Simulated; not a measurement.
# S4Cs3Ta, r2SCAN: a self-consistent calculation at fixed positions

Program: an electronic-structure code (development build), plane waves with its own PAW datasets. The cell is a known structure type with other elements put in, then strained and with its atoms displaced. It was generated, and needn't be a real material.

## Input

Lengths are in Å, energies in eV and positions fractional. Keys for the starting density, mixing and convergence are left out.

```yaml
crystal:
  lattice:
    - [-4.220808, 4.154494, 4.214797]
    - [4.171012, -4.117097, 4.127604]
    - [4.229821, 4.12611, -4.1774]
  atoms:
    - { symbol: S, position: [0.362992, 0.354775, 0.362376] }
    - { symbol: S, position: [0.612898, 0.987816, 0.978958] }
    - { symbol: S, position: [0.010323, 0.006103, 0.649465] }
    - { symbol: S, position: [0.987519, 0.639318, 0.984453] }
    - { symbol: Cs, position: [0.98978, 0.489759, 0.501011] }
    - { symbol: Cs, position: [0.51599, 0.996673, 0.496715] }
    - { symbol: Cs, position: [0.503287, 0.48368, 0.976495] }
    - { symbol: Ta, position: [0.999176, 0.004667, 0.989797] }
kpoints:
  mp_grid: { grid: [3, 3, 3], shift: [0.5, 0.0, 0.5] }
magnetization:
  spin_polarized: false
scf:
  occupations: { method: fermi_dirac, width: 0.0399 }
  lower_state_search: "off"
hamiltonian:
  pseudopotentials: { kind: paw }
  xc: r2scan
basis:
  ecutwfc: 500
```

## Result

- Free energy: -30634.0643 eV per cell, -3829.2580 eV per atom (its zero depends on the PAW datasets)
- Energy extrapolated to zero smearing: -30634.0643 eV per cell
- Valence electrons: 64
- k-points at the start of the run: 14
- Spin: not polarised

Electrons near each atom are the smooth valence density's integral over a sphere (radii in Å: S 1.32, Cs 1.40, Ta 1.40). The spheres may overlap, only waves up to 11 Å⁻¹ are summed, and the values aren't ionic charges.

| Atom | Electrons |
|---|---|
| S 1 | 5.19 |
| S 2 | 5.16 |
| S 3 | 5.25 |
| S 4 | 5.21 |
| Cs 5 | 6.70 |
| Cs 6 | 6.71 |
| Cs 7 | 6.71 |
| Ta 8 | 10.65 |

Long-wave Fourier components of the smooth valence density, as its integral over the cell times exp(-iG·r), in electrons:

| h k l | d, Å | Re | Im |
|---|---|---|---|
| 1 0 -1 | 5.955 | 7.44 | -0.97 |
| 0 0 1 | 5.904 | 7.61 | 2.89 |
| 1 0 0 | 5.903 | 6.78 | 0.79 |
| 1 -1 0 | 5.891 | 7.45 | -0.58 |
| 0 1 0 | 5.884 | 7.69 | -1.17 |
| 0 1 -1 | 5.850 | 7.97 | -0.02 |
| 1 -1 -1 | 4.200 | 13.1 | -2.10 |
| 1 1 -1 | 4.171 | 12.5 | -1.11 |
| 1 -1 1 | 4.140 | 12.8 | -0.23 |
| 2 -1 -1 | 3.433 | 2.68 | -6.54 |
| 1 0 -2 | 3.428 | 2.07 | 9.12 |
| 2 0 -1 | 3.428 | 2.43 | -8.80 |
| 0 1 1 | 3.411 | 1.90 | 8.25 |
| 1 1 -2 | 3.410 | 2.09 | 6.62 |

This state isn't known to be the ground state.
